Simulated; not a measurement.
# Mn2As2Zn, PBE: a self-consistent calculation at fixed positions

Program: an electronic-structure code (development build), plane waves with its own PAW datasets. The cell matches entry 1536588 of the Crystallography Open Database, at 1.019 times its volume per atom.

## Input

Lengths are in Å, energies in eV and positions fractional. Keys for the starting density, mixing and convergence are left out.

```yaml
crystal:
  lattice:
    - [4.124629, 0.0, 0.0]
    - [-2.062314, 3.572035, 0.0]
    - [0.0, 0.0, 6.613091]
  atoms:
    - { symbol: Mn, position: [0.3333, 0.6667, 0.36944] }
    - { symbol: Mn, position: [0.6667, 0.3333, 0.63056] }
    - { symbol: As, position: [0.3333, 0.6667, 0.76793] }
    - { symbol: As, position: [0.6667, 0.3333, 0.23207] }
    - { symbol: Zn, position: [0.0, 0.0, 0.0] }
kpoints:
  mp_grid: { grid: [5, 5, 3], shift: [0.0, 0.0, 0.0] }
magnetization:
  spin_polarized: false
scf:
  occupations: { method: methfessel_paxton, width: 0.0225 }
  lower_state_search: "off"
hamiltonian:
  pseudopotentials: { kind: paw }
  xc: pbe
basis:
  ecutwfc: 420
```

## Result

- Free energy: -20826.3381 eV per cell, -4165.2676 eV per atom (its zero depends on the PAW datasets)
- Energy extrapolated to zero smearing: -20826.3380 eV per cell
- Valence electrons: 72
- k-points at the start of the run: 24
- Spin: not polarised

Electrons near each atom are the smooth valence density's integral over a sphere (radii in Å: Mn 1.40, As 1.40, Zn 1.40). The spheres may overlap, only waves up to 11 Å⁻¹ are summed, and the values aren't ionic charges.

| Atom | Electrons |
|---|---|
| Mn 1 | 14.26 |
| Mn 2 | 14.26 |
| As 3 | 14.06 |
| As 4 | 14.06 |
| Zn 5 | 10.93 |

Long-wave Fourier components of the smooth valence density, as its integral over the cell times exp(-iG·r), in electrons:

| h k l | d, Å | Re | Im |
|---|---|---|---|
| 0 0 1 | 6.613 | -4.79 | 0.00 |
| 0 1 0 | 3.572 | -13.4 | 0.00 |
| 1 0 0 | 3.572 | -13.4 | 0.00 |
| 1 -1 0 | 3.572 | -13.4 | 0.00 |
| 0 0 2 | 3.307 | -13.4 | 0.00 |
| 0 1 1 | 3.143 | 10.4 | 0.00 |
| 0 1 -1 | 3.143 | 19.0 | 0.00 |
| 1 0 1 | 3.143 | 19.0 | 0.00 |
| 1 0 -1 | 3.143 | 10.4 | 0.00 |
| 1 -1 1 | 3.143 | 10.4 | 0.00 |
| 1 -1 -1 | 3.143 | 19.0 | 0.00 |
| 0 1 2 | 2.426 | -2.37 | 0.00 |
| 0 1 -2 | 2.426 | 35.0 | 0.00 |
| 1 0 2 | 2.426 | 35.0 | 0.00 |

This state isn't known to be the ground state.
